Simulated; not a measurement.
# Li3Mg3Na3, PBE: a self-consistent calculation at fixed positions

Program: an electronic-structure code (development build), plane waves with its own PAW datasets. The cell is a known structure type with other elements put in, at an estimated volume. It was generated, and needn't be a real material.

## Input

Lengths are in Å, energies in eV and positions fractional. Keys for the starting density, mixing and convergence are left out.

```yaml
crystal:
  lattice:
    - [3.484307, 6.034994, 0.0]
    - [-3.484307, 6.034994, 0.0]
    - [0.0, 0.0, 4.129579]
  atoms:
    - { symbol: Li, position: [0.4195, 0.5805, 0.0] }
    - { symbol: Li, position: [0.5805, 0.0, 0.0] }
    - { symbol: Li, position: [0.0, 0.4195, 0.0] }
    - { symbol: Mg, position: [0.0, 0.0, 0.0] }
    - { symbol: Na, position: [0.241, 0.0, 0.5] }
    - { symbol: Na, position: [0.0, 0.759, 0.5] }
    - { symbol: Na, position: [0.759, 0.241, 0.5] }
    - { symbol: Mg, position: [0.6667, 0.6666, 0.5] }
    - { symbol: Mg, position: [0.3333, 0.3334, 0.5] }
kpoints:
  mp_grid: { grid: [3, 3, 4], shift: [0.0, 0.0, 0.5] }
magnetization:
  spin_polarized: false
scf:
  occupations: { method: gaussian, width: 0.1488 }
  lower_state_search: "off"
hamiltonian:
  pseudopotentials: { kind: paw }
  xc: pbe
basis:
  ecutwfc: 420
```

## Result

- Free energy: -10840.5968 eV per cell, -1204.5108 eV per atom (its zero depends on the PAW datasets)
- Energy extrapolated to zero smearing: -10840.5746 eV per cell
- Valence electrons: 66
- k-points at the start of the run: 8
- Spin: not polarised

Electrons near each atom are the smooth valence density's integral over a sphere (radii in Å: Li 1.40, Mg 1.40, Na 1.40). The spheres may overlap, only waves up to 11 Å⁻¹ are summed, and the values aren't ionic charges.

| Atom | Electrons |
|---|---|
| Li 1 | 2.63 |
| Li 2 | 2.63 |
| Li 3 | 2.63 |
| Mg 4 | 9.05 |
| Na 5 | 8.57 |
| Na 6 | 8.57 |
| Na 7 | 8.57 |
| Mg 8 | 8.90 |
| Mg 9 | 8.90 |

Long-wave Fourier components of the smooth valence density, as its integral over the cell times exp(-iG·r), in electrons:

| h k l | d, Å | Re | Im |
|---|---|---|---|
| 0 1 0 | 6.035 | 7.12 | 0.00 |
| 1 0 0 | 6.035 | 7.13 | 0.00 |
| 1 1 0 | 6.035 | 7.13 | 0.00 |
| 0 0 1 | 4.130 | -23.7 | 0.00 |
| 1 -1 0 | 3.484 | 14.0 | -9.53 |
| 1 2 0 | 3.484 | 14.0 | -9.53 |
| 2 1 0 | 3.484 | 14.0 | 9.53 |
| 0 1 1 | 3.408 | 5.69 | 0.00 |
| 0 1 -1 | 3.408 | 5.69 | 0.00 |
| 1 0 1 | 3.408 | 5.67 | 0.00 |
| 1 0 -1 | 3.408 | 5.67 | 0.00 |
| 1 1 1 | 3.408 | 5.67 | 0.00 |
| 1 1 -1 | 3.408 | 5.67 | 0.00 |
| 0 2 0 | 3.018 | -2.75 | 0.00 |

This state isn't known to be the ground state.
